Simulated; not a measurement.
# SnF2N2H4, PBE: a self-consistent calculation at fixed positions

Program: an electronic-structure code (development build), plane waves with its own PAW datasets. The cell is strained, with displaced atoms. It was generated, and needn't be a real material.

## Input

Lengths are in Å, energies in eV and positions fractional. Keys for the starting density, mixing and convergence are left out.

```yaml
crystal:
  lattice:
    - [-0.015745, 3.275358, -0.049048]
    - [5.51378, -1.663591, -0.017683]
    - [1.444158, 0.066644, -5.05431]
  atoms:
    - { symbol: Sn, position: [0.987751, 0.99209, 0.00605] }
    - { symbol: F, position: [0.881163, 0.752897, 0.753856] }
    - { symbol: F, position: [0.121686, 0.227873, 0.249016] }
    - { symbol: "N", position: [0.602415, 0.221528, 0.77005] }
    - { symbol: "N", position: [0.393082, 0.794222, 0.226603] }
    - { symbol: H, position: [0.614519, 0.218529, 0.568384] }
    - { symbol: H, position: [0.391166, 0.77666, 0.437829] }
    - { symbol: H, position: [0.699153, 0.403802, 0.775232] }
    - { symbol: H, position: [0.297345, 0.595994, 0.226908] }
kpoints:
  mp_grid: { grid: [6, 4, 4], shift: [0.5, 0.5, 0.0] }
magnetization:
  spin_polarized: false
scf:
  occupations: { method: gaussian, width: 0.1128 }
  lower_state_search: "off"
hamiltonian:
  pseudopotentials: { kind: paw }
  xc: pbe
basis:
  ecutwfc: 420
```

## Result

- Free energy: -8475.2780 eV per cell, -941.6976 eV per atom (its zero depends on the PAW datasets)
- Energy extrapolated to zero smearing: -8475.2780 eV per cell
- Valence electrons: 42
- k-points at the start of the run: 48
- Spin: not polarised

Electrons near each atom are the smooth valence density's integral over a sphere (radii in Å: Sn 1.40, F 0.96, N 1.02, H 0.66). The spheres may overlap, only waves up to 11 Å⁻¹ are summed, and the values aren't ionic charges.

| Atom | Electrons |
|---|---|
| Sn 1 | 12.50 |
| F 2 | 6.68 |
| F 3 | 6.69 |
| N 4 | 5.27 |
| N 5 | 5.24 |
| H 6 | 0.86 |
| H 7 | 0.82 |
| H 8 | 0.96 |
| H 9 | 0.82 |

Long-wave Fourier components of the smooth valence density, as its integral over the cell times exp(-iG·r), in electrons:

| h k l | d, Å | Re | Im |
|---|---|---|---|
| 0 1 0 | 5.282 | 13.2 | 0.47 |
| 0 0 1 | 5.041 | 11.2 | -0.34 |
| 0 1 1 | 4.304 | 7.02 | -0.86 |
| 0 1 -1 | 3.221 | 11.5 | 1.93 |
| 1 -1 0 | 3.143 | 9.95 | -0.69 |
| 1 0 0 | 3.112 | 9.60 | 0.50 |
| 1 0 1 | 2.791 | -4.79 | 0.28 |
| 1 -1 -1 | 2.736 | -4.69 | 0.64 |
| 0 2 1 | 2.670 | 7.71 | 0.08 |
| 0 2 0 | 2.641 | -8.96 | 0.02 |
| 1 -1 1 | 2.603 | 18.9 | -0.42 |
| 0 1 2 | 2.575 | 6.61 | -0.23 |
| 1 0 -1 | 2.526 | 18.3 | 0.82 |
| 0 0 2 | 2.521 | -8.94 | -0.48 |

This state isn't known to be the ground state.
